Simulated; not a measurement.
# F2Ba2O2Pd, LDA with spin-orbit coupling: a self-consistent calculation at fixed positions

Program: an electronic-structure code (development build), plane waves with its own PAW datasets. The cell is strained, with displaced atoms. It was generated, and needn't be a real material.

## Input

Lengths are in Å, energies in eV and positions fractional. Keys for the starting density, mixing and convergence are left out.

```yaml
crystal:
  lattice:
    - [0.005417, 4.038797, 0.013572]
    - [3.997329, 0.005417, 0.020994]
    - [1.965757, 1.999083, -6.782111]
  atoms:
    - { symbol: F, position: [0.743728, 0.199226, 0.50365] }
    - { symbol: F, position: [0.267567, 0.734055, 0.512635] }
    - { symbol: Ba, position: [0.413194, 0.349998, 0.274325] }
    - { symbol: Ba, position: [0.682285, 0.65886, 0.704059] }
    - { symbol: O, position: [0.455416, 0.012865, 0.021905] }
    - { symbol: O, position: [0.984847, 0.50385, 0.006065] }
    - { symbol: Pd, position: [0.959419, 0.016594, 0.021715], spin: 1, spin_axis: [0.26786, 0.2724, -0.92415] }
kpoints:
  mp_grid: { grid: [5, 5, 3], shift: [0.5, 0.5, 0.0] }
magnetization:
  noncollinear: true
  spin_orbit: true
scf:
  occupations: { method: fermi_dirac }
hamiltonian:
  pseudopotentials: { kind: paw_fr }
  xc: lda
basis:
  ecutwfc: 420
```

## Result

- Free energy: -21119.7325 eV per cell, -3017.1046 eV per atom (its zero depends on the PAW datasets)
- Energy extrapolated to zero smearing: -21119.6951 eV per cell
- Valence electrons: 64
- k-points at the start of the run: 75
- Spin: spinor wavefunctions, with every site's spin moment under 0.01 μB

Electrons near each atom are the smooth valence density's integral over a sphere (radii in Å: F 0.96, Ba 1.40, O 0.95, Pd 1.40). The spheres may overlap, only waves up to 11 Å⁻¹ are summed, and the values aren't ionic charges.

| Atom | Electrons |
|---|---|
| F 1 | 6.76 |
| F 2 | 6.74 |
| Ba 3 | 7.52 |
| Ba 4 | 7.53 |
| O 5 | 5.64 |
| O 6 | 5.66 |
| Pd 7 | 17.69 |

Long-wave Fourier components of the smooth valence density, as the integral over the cell of the density times exp(-iG·r), in electrons:

| h k l | d, Å | Re | Im |
|---|---|---|---|
| 0 0 1 | 6.799 | 10.8 | -2.80 |
| 1 0 0 | 3.879 | 5.86 | 4.53 |
| 1 0 1 | 3.865 | 8.92 | 2.46 |
| 0 1 0 | 3.846 | 8.97 | -1.25 |
| 0 1 1 | 3.824 | 4.45 | -4.56 |
| 0 0 2 | 3.400 | 25.4 | -7.28 |
| 1 0 -1 | 3.026 | 17.4 | 1.00 |
| 0 1 -1 | 3.014 | 17.2 | -0.24 |
| 1 0 2 | 3.005 | 16.4 | -1.01 |
| 0 1 2 | 2.982 | 18.1 | -4.51 |
| 1 1 1 | 2.845 | -1.87 | -3.12 |
| 1 -1 0 | 2.837 | -2.38 | 2.81 |
| 1 1 0 | 2.636 | 10.9 | 2.64 |
| 1 -1 1 | 2.621 | 10.1 | -1.56 |

This state isn't known to be the ground state.
